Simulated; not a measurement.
# TeO2Re2, r2SCAN with spin-orbit coupling: a self-consistent calculation at fixed positions

Program: an electronic-structure code (development build), plane waves with its own PAW datasets. The cell is a known structure type with other elements put in, at an estimated volume. It was generated, and needn't be a real material.

## Input

Lengths are in Å, energies in eV and positions fractional. Keys for the starting density, mixing and convergence are left out.

```yaml
crystal:
  lattice:
    - [0.0, 3.510757, 0.0]
    - [3.510757, 0.0, 0.0]
    - [1.755378, 1.755378, -5.554107]
  atoms:
    - { symbol: Te, position: [0.0, 0.0, 0.0] }
    - { symbol: O, position: [0.25, 0.75, 0.5] }
    - { symbol: O, position: [0.75, 0.25, 0.5] }
    - { symbol: Re, position: [0.33969, 0.33969, 0.32062] }
    - { symbol: Re, position: [0.66031, 0.66031, 0.67938] }
kpoints:
  mp_grid: { grid: [5, 5, 3], shift: [0.5, 0.5, 0.5] }
magnetization:
  noncollinear: true
  spin_orbit: true
scf:
  occupations: { method: fermi_dirac }
hamiltonian:
  pseudopotentials: { kind: paw_fr }
  xc: r2scan
basis:
  ecutwfc: 500
```

## Result

- Free energy: -29826.9207 eV per cell, -5965.3841 eV per atom (its zero depends on the PAW datasets)
- Energy extrapolated to zero smearing: -29826.8619 eV per cell
- Valence electrons: 58
- k-points at the start of the run: 24
- Spin: spinor wavefunctions, with every site's spin moment under 0.01 μB

Electrons near each atom are the smooth valence density's integral over a sphere (radii in Å: Te 1.40, O 0.95, Re 1.40). The spheres may overlap, only waves up to 11 Å⁻¹ are summed, and the values aren't ionic charges.

| Atom | Electrons |
|---|---|
| Te 1 | 14.19 |
| O 2 | 5.92 |
| O 3 | 5.92 |
| Re 4 | 13.97 |
| Re 5 | 13.97 |

Long-wave Fourier components of the smooth valence density, as its integral over the cell times exp(-iG·r), in electrons:

| h k l | d, Å | Re | Im |
|---|---|---|---|
| 0 0 1 | 5.554 | -8.05 | 0.00 |
| 0 1 0 | 3.348 | 0.45 | 0.00 |
| 0 1 1 | 3.348 | 0.45 | 0.00 |
| 1 0 0 | 3.348 | 0.45 | 0.00 |
| 1 0 1 | 3.348 | 0.45 | 0.00 |
| 0 0 2 | 2.777 | 7.67 | 0.00 |
| 0 1 2 | 2.548 | 21.3 | 0.00 |
| 0 1 -1 | 2.548 | 21.3 | 0.00 |
| 1 0 2 | 2.548 | 21.3 | 0.00 |
| 1 0 -1 | 2.548 | 21.3 | 0.00 |
| 1 1 1 | 2.482 | 13.5 | 0.00 |
| 1 -1 0 | 2.482 | 13.5 | 0.00 |
| 1 1 2 | 2.266 | 9.08 | 0.00 |
| 1 -1 1 | 2.266 | 9.08 | 0.00 |

This state isn't known to be the ground state.
